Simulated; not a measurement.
# F8Ag2Na2, a composed functional: a self-consistent calculation at fixed positions

Program: an electronic-structure code (development build), plane waves with its own PAW datasets. The cell matches entry 1509326 of the Crystallography Open Database, at 1.004 times its volume per atom.

## Input

Lengths are in Å, energies in eV and positions fractional. Keys for the starting density, mixing and convergence are left out.

```yaml
crystal:
  lattice:
    - [0.0, 5.546499, 0.0]
    - [5.546499, 0.0, 0.0]
    - [2.77325, 2.77325, -5.286194]
  atoms:
    - { symbol: F, position: [0.798, 0.298, 0.746] }
    - { symbol: F, position: [0.298, 0.456, 0.746] }
    - { symbol: F, position: [0.456, 0.956, 0.746] }
    - { symbol: F, position: [0.956, 0.798, 0.746] }
    - { symbol: F, position: [0.702, 0.544, 0.254] }
    - { symbol: F, position: [0.202, 0.702, 0.254] }
    - { symbol: F, position: [0.044, 0.202, 0.254] }
    - { symbol: F, position: [0.544, 0.044, 0.254] }
    - { symbol: Ag, position: [0.5, 0.0, 0.0] }
    - { symbol: Ag, position: [0.0, 0.5, 0.0] }
    - { symbol: Na, position: [0.25, 0.25, 0.5] }
    - { symbol: Na, position: [0.75, 0.75, 0.5] }
kpoints:
  mp_grid: { grid: [4, 4, 4], shift: [0.0, 0.0, 0.0] }
magnetization:
  spin_polarized: false
scf:
  occupations: { method: fermi_dirac }
  lower_state_search: "off"
hamiltonian:
  pseudopotentials: { kind: paw }
  xc: { exchange: r2scan, correlation: pbesol }
basis:
  ecutwfc: 500
```

## Result

- Free energy: -24695.6017 eV per cell, -2057.9668 eV per atom (its zero depends on the PAW datasets)
- Energy extrapolated to zero smearing: -24695.6017 eV per cell
- Valence electrons: 112
- k-points at the start of the run: 13
- Spin: not polarised

Electrons near each atom are the smooth valence density's integral over a sphere (radii in Å: F 0.96, Ag 1.40, Na 1.40). The spheres may overlap, only waves up to 11 Å⁻¹ are summed, and the values aren't ionic charges.

| Atom | Electrons |
|---|---|
| F 1 | 6.74 |
| F 2 | 6.74 |
| F 3 | 6.74 |
| F 4 | 6.74 |
| F 5 | 6.74 |
| F 6 | 6.74 |
| F 7 | 6.74 |
| F 8 | 6.74 |
| Ag 9 | 18.68 |
| Ag 10 | 18.68 |
| Na 11 | 8.26 |
| Na 12 | 8.26 |

Long-wave Fourier components of the smooth valence density, as its integral over the cell times exp(-iG·r), in electrons:

| h k l | d, Å | Re | Im |
|---|---|---|---|
| 0 0 1 | 5.286 | 15.1 | 0.00 |
| 1 1 1 | 3.922 | -25.4 | 0.00 |
| 1 -1 0 | 3.922 | -25.4 | 0.00 |
| 1 1 0 | 3.150 | -38.9 | 0.00 |
| 1 1 2 | 3.150 | -38.9 | 0.00 |
| 1 -1 1 | 3.150 | -38.9 | 0.00 |
| 1 -1 -1 | 3.150 | -38.9 | 0.00 |
| 0 2 1 | 2.773 | 13.4 | 0.00 |
| 2 0 1 | 2.773 | 13.4 | 0.00 |
| 0 0 2 | 2.643 | -5.46 | 0.00 |
| 0 2 0 | 2.456 | 9.24 | 0.00 |
| 0 2 2 | 2.456 | 9.24 | 0.00 |
| 2 0 0 | 2.456 | 9.24 | 0.00 |
| 2 0 2 | 2.456 | 9.24 | 0.00 |

This state isn't known to be the ground state.
